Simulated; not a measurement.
# TeF2, B3LYP: a self-consistent calculation at fixed positions

Program: an electronic-structure code (development build), plane waves with its own PAW datasets. The system is an isolated atom, molecule or cluster in a periodic box.

## Input

Lengths are in Å, energies in eV and positions fractional. Keys for the starting density, mixing and convergence are left out.

```yaml
crystal:
  lattice:
    - [13.292789, 0.0, 0.0]
    - [0.0, 13.292789, 0.0]
    - [0.0, 0.0, 13.292789]
  atoms:
    - { symbol: Te, position: [0.5, 0.5, 0.5] }
    - { symbol: F, position: [0.5, 0.5, 0.636816446] }
    - { symbol: F, position: [0.5, 0.5, 0.363183554] }
kpoints:
  mp_grid: { grid: [1, 1, 1], shift: [0, 0, 0] }
magnetization:
  spin_polarized: true
scf:
  occupations: { method: fermi_dirac, width: 0.0848 }
hamiltonian:
  pseudopotentials: { kind: paw }
  xc: b3lyp
total_charge: -1
basis:
  ecutwfc: 420
```

## Result

- Free energy: -8616.7017 eV per cell, -2872.2339 eV per atom (its zero depends on the PAW datasets)
- Energy extrapolated to zero smearing: -8616.7016 eV per cell
- Valence electrons: 31
- k-points at the start of the run: 1
- Spin: collinear
- Total spin moment of the cell: about -1.0 μB

Electrons near each atom are the smooth valence density's integral over a sphere (radii in Å: Te 1.40, F 0.96). The spheres may overlap, only waves up to 11 Å⁻¹ are summed, and the values aren't ionic charges. The spin moments are the program's own, from other spheres that don't overlap.

| Atom | Electrons | Spin moment, μB |
|---|---|---|
| Te 1 | 14.76 | -0.09 |
| F 2 | 6.83 | -0.07 |
| F 3 | 6.83 | -0.07 |

Long-wave Fourier components of the smooth valence density, as its integral over the cell times exp(-iG·r), in electrons:

| h k l | d, Å | Re | Im |
|---|---|---|---|
| 0 0 1 | 13.293 | -25.1 | 0.00 |
| 0 1 0 | 13.293 | -30.1 | 0.00 |
| 1 0 0 | 13.293 | -30.1 | 0.00 |
| 0 1 1 | 9.399 | 24.4 | 0.00 |
| 0 1 -1 | 9.399 | 24.4 | 0.00 |
| 1 0 1 | 9.399 | 24.4 | 0.00 |
| 1 0 -1 | 9.399 | 24.4 | 0.00 |
| 1 1 0 | 9.399 | 29.4 | 0.00 |
| 1 -1 0 | 9.399 | 29.2 | 0.00 |
| 1 1 1 | 7.675 | -23.7 | 0.00 |
| 1 1 -1 | 7.675 | -23.7 | 0.00 |
| 1 -1 1 | 7.675 | -23.6 | 0.00 |
| 1 -1 -1 | 7.675 | -23.6 | 0.00 |
| 0 0 2 | 6.646 | 12.1 | 0.00 |

This state isn't known to be the ground state.
